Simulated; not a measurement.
# Hg6Sc2, PBE: a self-consistent calculation at fixed positions

Program: an electronic-structure code (development build), plane waves with its own PAW datasets. The cell is strained, with displaced atoms. It was generated, and needn't be a real material.

## Input

Lengths are in Å, energies in eV and positions fractional. Keys for the starting density, mixing and convergence are left out.

```yaml
crystal:
  lattice:
    - [6.319483, -0.022445, 0.012834]
    - [-3.179179, 5.342659, 0.080607]
    - [0.009596, 0.075132, 4.747916]
  atoms:
    - { symbol: Hg, position: [0.811454, 0.663361, 0.242624] }
    - { symbol: Hg, position: [0.13074, 0.792888, 0.785515] }
    - { symbol: Hg, position: [0.369905, 0.178891, 0.20671] }
    - { symbol: Hg, position: [0.181062, 0.336394, 0.732711] }
    - { symbol: Hg, position: [0.87302, 0.184562, 0.251013] }
    - { symbol: Hg, position: [0.617997, 0.802704, 0.740746] }
    - { symbol: Sc, position: [0.352324, 0.711677, 0.271728] }
    - { symbol: Sc, position: [0.749327, 0.30277, 0.770928] }
kpoints:
  mp_grid: { grid: [4, 4, 4], shift: [0.0, 0.0, 0.5] }
magnetization:
  spin_polarized: false
scf:
  occupations: { method: fermi_dirac, width: 0.0115 }
  lower_state_search: "off"
hamiltonian:
  pseudopotentials: { kind: paw }
  xc: pbe
basis:
  ecutwfc: 420
```

## Result

- Free energy: -87152.4761 eV per cell, -10894.0595 eV per atom (its zero depends on the PAW datasets)
- Energy extrapolated to zero smearing: -87152.4747 eV per cell
- Valence electrons: 142
- k-points at the start of the run: 32
- Spin: not polarised

Electrons near each atom are the smooth valence density's integral over a sphere (radii in Å: Hg 1.40, Sc 1.40). The spheres may overlap, only waves up to 11 Å⁻¹ are summed, and the values aren't ionic charges.

| Atom | Electrons |
|---|---|
| Hg 1 | 18.70 |
| Hg 2 | 18.76 |
| Hg 3 | 18.69 |
| Hg 4 | 18.78 |
| Hg 5 | 18.79 |
| Hg 6 | 18.79 |
| Sc 7 | 9.61 |
| Sc 8 | 9.73 |

Long-wave Fourier components of the smooth valence density, as its integral over the cell times exp(-iG·r), in electrons:

| h k l | d, Å | Re | Im |
|---|---|---|---|
| 1 -1 0 | 5.453 | 3.18 | 5.47 |
| 1 0 0 | 5.418 | 7.49 | 0.93 |
| 0 1 0 | 5.329 | 1.59 | 1.76 |
| 0 0 1 | 4.746 | 5.89 | 0.09 |
| 1 0 1 | 3.606 | 14.2 | 1.42 |
| 1 -1 -1 | 3.603 | 14.8 | -5.96 |
| 0 1 1 | 3.602 | -11.6 | -5.01 |
| 1 -1 1 | 3.558 | -17.3 | -13.9 |
| 1 0 -1 | 3.535 | -13.5 | -5.21 |
| 0 1 -1 | 3.489 | 16.5 | 2.70 |
| 2 -1 0 | 3.160 | -14.7 | -2.85 |
| 1 -2 0 | 3.107 | -15.4 | -0.97 |
| 1 1 0 | 3.087 | -13.5 | -6.13 |
| 2 -2 0 | 2.727 | -33.7 | 0.38 |

This state isn't known to be the ground state.
